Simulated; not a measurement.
# O6La2Ti, PBE: a self-consistent calculation at fixed positions

Program: an electronic-structure code (development build), plane waves with its own PAW datasets. The cell is a known structure type with other elements put in, at an estimated volume. It was generated, and needn't be a real material.

## Input

Lengths are in Å, energies in eV and positions fractional. Keys for the starting density, mixing and convergence are left out.

```yaml
crystal:
  lattice:
    - [0.0, 4.139, 0.0]
    - [4.139, 0.0, 0.0]
    - [2.0695, 2.0695, -8.092763]
  atoms:
    - { symbol: O, position: [0.31, 0.31, 0.88] }
    - { symbol: O, position: [0.69, 0.19, 0.12] }
    - { symbol: O, position: [0.81, 0.81, 0.88] }
    - { symbol: O, position: [0.19, 0.69, 0.12] }
    - { symbol: O, position: [0.75, 0.25, 0.5] }
    - { symbol: O, position: [0.25, 0.75, 0.5] }
    - { symbol: La, position: [0.174, 0.174, 0.652] }
    - { symbol: La, position: [0.826, 0.826, 0.348] }
    - { symbol: Ti, position: [0.5, 0.5, 0.0] }
kpoints:
  mp_grid: { grid: [5, 5, 3], shift: [0.0, 0.0, 0.5] }
magnetization:
  spin_polarized: true
  magnetic_field: 6.38
scf:
  occupations: { method: fermi_dirac }
hamiltonian:
  pseudopotentials: { kind: paw }
  xc: pbe
basis:
  ecutwfc: 420
```

## Result

- Free energy: -18412.9573 eV per cell, -2045.8841 eV per atom (its zero depends on the PAW datasets)
- Energy extrapolated to zero smearing: -18412.8615 eV per cell
- Valence electrons: 70
- k-points at the start of the run: 24
- Spin: collinear
- Total spin moment of the cell: about 1.9 μB

Electrons near each atom are the smooth valence density's integral over a sphere (radii in Å: O 0.95, La 1.40, Ti 1.40). The spheres may overlap, only waves up to 11 Å⁻¹ are summed, and the values aren't ionic charges. The spin moments are the program's own, from other spheres that don't overlap.

| Atom | Electrons | Spin moment, μB |
|---|---|---|
| O 1 | 5.63 | 0.36 |
| O 2 | 5.63 | 0.36 |
| O 3 | 5.63 | 0.36 |
| O 4 | 5.63 | 0.36 |
| O 5 | 5.67 | 0.09 |
| O 6 | 5.67 | 0.09 |
| La 7 | 8.32 | 0.01 |
| La 8 | 8.32 | 0.01 |
| Ti 9 | 13.22 | -0.06 |

Long-wave Fourier components of the smooth valence density, as its integral over the cell times exp(-iG·r), in electrons:

| h k l | d, Å | Re | Im |
|---|---|---|---|
| 0 0 1 | 8.093 | 5.49 | 0.00 |
| 0 0 2 | 4.046 | 16.7 | 0.00 |
| 0 1 0 | 4.010 | -3.14 | 0.00 |
| 0 1 1 | 4.010 | -3.14 | 0.00 |
| 1 0 0 | 4.010 | -3.14 | 0.00 |
| 1 0 1 | 4.010 | -3.14 | 0.00 |
| 0 1 2 | 3.284 | -17.0 | 0.00 |
| 0 1 -1 | 3.284 | -17.0 | 0.00 |
| 1 0 2 | 3.284 | -17.0 | 0.00 |
| 1 0 -1 | 3.284 | -17.0 | 0.00 |
| 1 1 1 | 2.927 | 5.98 | 0.00 |
| 1 -1 0 | 2.927 | 5.98 | 0.00 |
| 1 1 0 | 2.752 | 11.3 | 11.7 |
| 1 1 2 | 2.752 | 11.3 | -11.7 |

This state isn't known to be the ground state.
